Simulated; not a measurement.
# Ca3Te3, a composed functional: a self-consistent calculation at fixed positions

Program: an electronic-structure code (development build), plane waves with its own PAW datasets. The cell is a slab in vacuum. It was generated, and needn't be a real material.

## Input

Lengths are in Å, energies in eV and positions fractional. Keys for the starting density, mixing and convergence are left out.

```yaml
crystal:
  lattice:
    - [4.409565, 0.0, 0.0]
    - [0.013289, -4.291399, 0.0]
    - [0.0, 0.0, 16.914225]
  atoms:
    - { symbol: Ca, position: [0.744236, 0.305681, 0.070158] }
    - { symbol: Ca, position: [0.228461, 0.856146, 0.245102] }
    - { symbol: Ca, position: [0.840778, 0.351932, 0.438098] }
    - { symbol: Te, position: [0.331853, 0.823476, 0.10474] }
    - { symbol: Te, position: [0.758263, 0.409421, 0.237579] }
    - { symbol: Te, position: [0.323183, 0.878666, 0.453556] }
kpoints:
  mp_grid: { grid: [4, 4, 1], shift: [0.0, 0.5, 0.0] }
magnetization:
  spin_polarized: false
scf:
  occupations: { method: fermi_dirac }
  lower_state_search: "off"
hamiltonian:
  pseudopotentials: { kind: paw }
  xc: { exchange: r2scan, correlation: pbe }
basis:
  ecutwfc: 500
```

## Result

- Free energy: -26456.4073 eV per cell, -4409.4012 eV per atom (its zero depends on the PAW datasets)
- Energy extrapolated to zero smearing: -26456.4073 eV per cell
- Valence electrons: 78
- k-points at the start of the run: 8
- Spin: not polarised

Electrons near each atom are the smooth valence density's integral over a sphere (radii in Å: Ca 1.40, Te 1.40). The spheres may overlap, only waves up to 11 Å⁻¹ are summed, and the values aren't ionic charges.

| Atom | Electrons |
|---|---|
| Ca 1 | 8.48 |
| Ca 2 | 8.72 |
| Ca 3 | 8.35 |
| Te 4 | 14.46 |
| Te 5 | 14.35 |
| Te 6 | 14.25 |

Long-wave Fourier components of the smooth valence density, as its integral over the cell times exp(-iG·r), in electrons:

| h k l | d, Å | Re | Im |
|---|---|---|---|
| 0 0 1 | 16.914 | -1.37 | -47.4 |
| 0 0 2 | 8.457 | 4.54 | -9.82 |
| 0 0 3 | 5.638 | -19.2 | -17.0 |
| 1 0 0 | 4.410 | -6.42 | -3.69 |
| 0 1 0 | 4.291 | 1.90 | 6.22 |
| 1 0 1 | 4.267 | -2.47 | 5.91 |
| 1 0 -1 | 4.267 | -4.01 | 1.39 |
| 0 0 4 | 4.229 | 11.4 | 9.85 |
| 0 1 1 | 4.160 | 0.01 | 2.10 |
| 0 1 -1 | 4.160 | -6.09 | -3.06 |
| 1 0 2 | 3.910 | -6.30 | -2.52 |
| 1 0 -2 | 3.910 | -3.48 | -13.1 |
| 0 1 2 | 3.827 | 13.2 | 2.20 |
| 0 1 -2 | 3.827 | 5.57 | 2.55 |

This state isn't known to be the ground state.
